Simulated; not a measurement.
# CaF2, LDA: a self-consistent calculation at fixed positions

Program: an electronic-structure code (development build), plane waves with its own PAW datasets. The cell is a known structure type with other elements put in, at an estimated volume. It was generated, and needn't be a real material.

## Input

Lengths are in Å, energies in eV and positions fractional. Keys for the starting density, mixing and convergence are left out.

```yaml
crystal:
  lattice:
    - [0.0, 2.725772, 2.725772]
    - [2.725772, 0.0, 2.725772]
    - [2.725772, 2.725772, 0.0]
  atoms:
    - { symbol: Ca, position: [0.0, 0.0, 0.0] }
    - { symbol: F, position: [0.25, 0.25, 0.25] }
    - { symbol: F, position: [0.75, 0.75, 0.75] }
kpoints:
  mp_grid: { grid: [6, 6, 6], shift: [0.0, 0.0, 0.0] }
magnetization:
  spin_polarized: false
scf:
  occupations: { method: gaussian, width: 0.0928 }
  lower_state_search: "off"
hamiltonian:
  pseudopotentials: { kind: paw }
  xc: lda
basis:
  ecutwfc: 420
```

## Result

- Free energy: -3366.6012 eV per cell, -1122.2004 eV per atom (its zero depends on the PAW datasets)
- Energy extrapolated to zero smearing: -3366.6012 eV per cell
- Valence electrons: 24
- k-points at the start of the run: 16
- Spin: not polarised

Electrons near each atom are the smooth valence density's integral over a sphere (radii in Å: Ca 1.40, F 0.96). The spheres may overlap, only waves up to 11 Å⁻¹ are summed, and the values aren't ionic charges.

| Atom | Electrons |
|---|---|
| Ca 1 | 8.54 |
| F 2 | 6.71 |
| F 3 | 6.71 |

Long-wave Fourier components of the smooth valence density, as its integral over the cell times exp(-iG·r), in electrons:

| h k l | d, Å | Re | Im |
|---|---|---|---|
| 0 0 1 | 3.147 | 5.88 | 0.00 |
| 0 1 0 | 3.147 | 5.88 | 0.00 |
| 1 0 0 | 3.147 | 5.88 | 0.00 |
| 1 1 1 | 3.147 | 5.88 | 0.00 |
| 0 1 1 | 2.726 | -5.28 | 0.00 |
| 1 0 1 | 2.726 | -5.28 | 0.00 |
| 1 1 0 | 2.726 | -5.28 | 0.00 |
| 1 2 1 | 1.927 | 11.0 | 0.00 |
| 2 1 1 | 1.927 | 11.0 | 0.00 |
| 0 1 -1 | 1.927 | 11.0 | 0.00 |
| 1 0 -1 | 1.927 | 11.0 | 0.00 |
| 1 1 2 | 1.927 | 11.0 | 0.00 |
| 1 -1 0 | 1.927 | 11.0 | 0.00 |
| 0 1 2 | 1.644 | 2.48 | 0.00 |

This state isn't known to be the ground state.
